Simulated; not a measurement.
# SbLu, HSE06: a self-consistent calculation at fixed positions

Program: an electronic-structure code (development build), plane waves with its own PAW datasets. The cell is a known structure type with other elements put in, then strained and with its atoms displaced. It was generated, and needn't be a real material.

## Input

Lengths are in Å, energies in eV and positions fractional. Keys for the starting density, mixing and convergence are left out.

```yaml
crystal:
  lattice:
    - [3.84329, 0.00346, 0.038801]
    - [0.00346, 3.7851, -0.060128]
    - [0.038801, -0.060128, 3.761642]
  atoms:
    - { symbol: Sb, position: [0.987724, 0.997554, 0.009075] }
    - { symbol: Lu, position: [0.504868, 0.457053, 0.500029] }
kpoints:
  mp_grid: { grid: [3, 3, 3], shift: [0, 0, 0] }
magnetization:
  spin_polarized: false
scf:
  occupations: { method: fermi_dirac }
hamiltonian:
  pseudopotentials: { kind: paw }
  xc: hse06
basis:
  ecutwfc: 420
```

## Result

The hybrid ran on the mesh above. Its free energy and density were then corrected to a 5×5×5 mesh, by adding the change that a PBE run showed between the two meshes.

- Free energy: -21222.3528 eV per cell, -10611.1764 eV per atom (its zero depends on the PAW datasets)
- Valence electrons: 40
- k-points at the start of the run: 14
- Spin: not polarised

Electrons near each atom are the smooth valence density's integral over a sphere (radii in Å: Sb 1.40, Lu 1.40). The spheres may overlap, only waves up to 11 Å⁻¹ are summed, and the values aren't ionic charges.

| Atom | Electrons |
|---|---|
| Sb 1 | 13.22 |
| Lu 2 | 22.70 |

Long-wave Fourier components of the smooth valence density, as its integral over the cell times exp(-iG·r), in electrons:

| h k l | d, Å | Re | Im |
|---|---|---|---|
| 1 0 0 | 3.843 | -8.65 | 1.43 |
| 0 1 0 | 3.784 | -7.89 | -5.00 |
| 0 0 1 | 3.760 | -8.58 | -0.61 |
| 1 0 1 | 2.715 | 24.2 | -0.34 |
| 0 1 -1 | 2.711 | 23.6 | 4.88 |
| 1 1 0 | 2.699 | 23.7 | 4.55 |
| 1 -1 0 | 2.693 | 23.3 | -4.25 |
| 1 0 -1 | 2.660 | 23.7 | 0.58 |
| 0 1 1 | 2.625 | 23.0 | 3.87 |
| 1 -1 1 | 2.229 | -6.74 | 4.13 |
| 1 1 -1 | 2.201 | -7.01 | -2.32 |
| 1 1 1 | 2.184 | -6.97 | -3.00 |
| 1 -1 -1 | 2.152 | -6.79 | 4.76 |
| 2 0 0 | 1.921 | 17.4 | 0.11 |

This state isn't known to be the ground state.
